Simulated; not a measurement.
# Si4Nb4Mo4, BLYP: a self-consistent calculation at fixed positions

Program: an electronic-structure code (development build), plane waves with its own PAW datasets. The cell is a known structure type with other elements put in, then strained and with its atoms displaced. It was generated, and needn't be a real material.

## Input

Lengths are in Å, energies in eV and positions fractional. Keys for the starting density, mixing and convergence are left out.

```yaml
crystal:
  lattice:
    - [6.592218, -0.002441, -0.000348]
    - [-0.001445, 3.906335, 0.003019]
    - [-0.000395, 0.005789, 7.482882]
  atoms:
    - { symbol: Si, position: [0.743876, 0.260204, 0.367515] }
    - { symbol: Si, position: [0.767968, 0.751673, 0.877152] }
    - { symbol: Si, position: [0.240836, 0.252458, 0.129624] }
    - { symbol: Si, position: [0.271031, 0.754403, 0.628348] }
    - { symbol: Nb, position: [0.982362, 0.257363, 0.670936] }
    - { symbol: Nb, position: [0.5228, 0.768083, 0.168973] }
    - { symbol: Nb, position: [0.482643, 0.244007, 0.826444] }
    - { symbol: Nb, position: [0.018661, 0.752742, 0.329709] }
    - { symbol: Mo, position: [0.364897, 0.241656, 0.435782] }
    - { symbol: Mo, position: [0.140724, 0.736902, 0.950671] }
    - { symbol: Mo, position: [0.86067, 0.249883, 0.066546] }
    - { symbol: Mo, position: [0.651428, 0.74955, 0.571284] }
kpoints:
  mp_grid: { grid: [3, 5, 3], shift: [0.0, 0.5, 0.0] }
magnetization:
  spin_polarized: false
scf:
  occupations: { method: fermi_dirac }
  lower_state_search: "off"
hamiltonian:
  pseudopotentials: { kind: paw }
  xc: blyp
basis:
  ecutwfc: 420
```

## Result

- Free energy: -40696.6025 eV per cell, -3391.3835 eV per atom (its zero depends on the PAW datasets)
- Energy extrapolated to zero smearing: -40696.4230 eV per cell
- Valence electrons: 124
- k-points at the start of the run: 23
- Spin: not polarised

Electrons near each atom are the smooth valence density's integral over a sphere (radii in Å: Si 1.40, Nb 1.40, Mo 1.40). The spheres may overlap, only waves up to 11 Å⁻¹ are summed, and the values aren't ionic charges.

| Atom | Electrons |
|---|---|
| Si 1 | 4.02 |
| Si 2 | 4.05 |
| Si 3 | 4.06 |
| Si 4 | 3.92 |
| Nb 5 | 11.29 |
| Nb 6 | 11.32 |
| Nb 7 | 11.31 |
| Nb 8 | 11.34 |
| Mo 9 | 12.91 |
| Mo 10 | 12.94 |
| Mo 11 | 12.99 |
| Mo 12 | 12.90 |

Long-wave Fourier components of the smooth valence density, as its integral over the cell times exp(-iG·r), in electrons:

| h k l | d, Å | Re | Im |
|---|---|---|---|
| 0 0 1 | 7.483 | 0.62 | -0.75 |
| 1 0 0 | 6.592 | 0.45 | 1.04 |
| 1 0 -1 | 4.947 | 8.22 | 0.34 |
| 1 0 1 | 4.946 | 6.61 | -1.43 |
| 0 1 0 | 3.906 | 0.68 | -0.06 |
| 0 0 2 | 3.741 | 7.88 | -2.32 |
| 0 1 1 | 3.465 | 8.89 | -0.62 |
| 0 1 -1 | 3.461 | -9.65 | 1.88 |
| 1 -1 0 | 3.362 | -1.73 | -0.51 |
| 1 1 0 | 3.360 | -2.54 | 0.77 |
| 2 0 0 | 3.296 | 16.3 | 0.29 |
| 1 0 -2 | 3.254 | -14.6 | -0.44 |
| 1 0 2 | 3.254 | 17.0 | -1.76 |
| 1 -1 -1 | 3.068 | -17.7 | 0.58 |

This state isn't known to be the ground state.
